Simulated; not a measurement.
# BaSnAg2Se4, a composed functional: a self-consistent calculation at fixed positions

Program: an electronic-structure code (development build), plane waves with its own PAW datasets. The cell is disordered. It was generated, and needn't be a real material.

## Input

Lengths are in Å, energies in eV and positions fractional. Keys for the starting density, mixing and convergence are left out.

```yaml
crystal:
  lattice:
    - [7.116989, -0.467521, 0.759848]
    - [-0.534042, 5.288965, 0.985195]
    - [-0.80018, 0.565322, 6.497396]
  atoms:
    - { symbol: Ba, position: [0.588884, 0.187309, 0.382087] }
    - { symbol: Sn, position: [0.905377, 0.780231, 0.214846] }
    - { symbol: Ag, position: [0.959815, 0.19368, 0.776712] }
    - { symbol: Ag, position: [0.107047, 0.295638, 0.281598] }
    - { symbol: Se, position: [0.193173, 0.764685, 0.904725] }
    - { symbol: Se, position: [0.57808, 0.928497, 0.954483] }
    - { symbol: Se, position: [0.823318, 0.700119, 0.669706] }
    - { symbol: Se, position: [0.326646, 0.524594, 0.618244] }
kpoints:
  mp_grid: { grid: [3, 4, 3], shift: [0.0, 0.5, 0.5] }
magnetization:
  spin_polarized: false
scf:
  occupations: { method: fermi_dirac }
  lower_state_search: "off"
hamiltonian:
  pseudopotentials: { kind: paw }
  xc: { exchange: { slater: 0.81, rpw86: 0.19 }, correlation: pbe }
basis:
  ecutwfc: 420
```

## Result

- Free energy: -48038.4387 eV per cell, -6004.8048 eV per atom (its zero depends on the PAW datasets)
- Energy extrapolated to zero smearing: -48038.3350 eV per cell
- Valence electrons: 126
- k-points at the start of the run: 18
- Spin: not polarised

Electrons near each atom are the smooth valence density's integral over a sphere (radii in Å: Ba 1.40, Sn 1.40, Ag 1.40, Se 1.40). The spheres may overlap, only waves up to 11 Å⁻¹ are summed, and the values aren't ionic charges.

| Atom | Electrons |
|---|---|
| Ba 1 | 7.28 |
| Sn 2 | 12.07 |
| Ag 3 | 17.83 |
| Ag 4 | 17.83 |
| Se 5 | 14.65 |
| Se 6 | 14.74 |
| Se 7 | 14.71 |
| Se 8 | 14.69 |

Long-wave Fourier components of the smooth valence density, as its integral over the cell times exp(-iG·r), in electrons:

| h k l | d, Å | Re | Im |
|---|---|---|---|
| 1 0 0 | 7.098 | 26.1 | -2.17 |
| 0 0 1 | 6.314 | 4.77 | 18.1 |
| 0 1 0 | 5.143 | 1.42 | 9.04 |
| 1 0 1 | 4.762 | -2.68 | -1.82 |
| 1 0 -1 | 4.675 | 2.70 | 2.41 |
| 0 1 1 | 4.669 | 9.67 | 13.5 |
| 1 -1 0 | 4.478 | 4.27 | 27.4 |
| 1 -1 -1 | 4.125 | -10.1 | 6.95 |
| 1 1 0 | 3.909 | -12.1 | 9.01 |
| 1 1 1 | 3.709 | 5.66 | 13.4 |
| 2 0 0 | 3.549 | 4.39 | -0.78 |
| 0 1 -1 | 3.538 | 35.6 | 14.9 |
| 1 -1 1 | 3.312 | -27.3 | -4.56 |
| 0 0 2 | 3.157 | -23.1 | 5.20 |

This state isn't known to be the ground state.
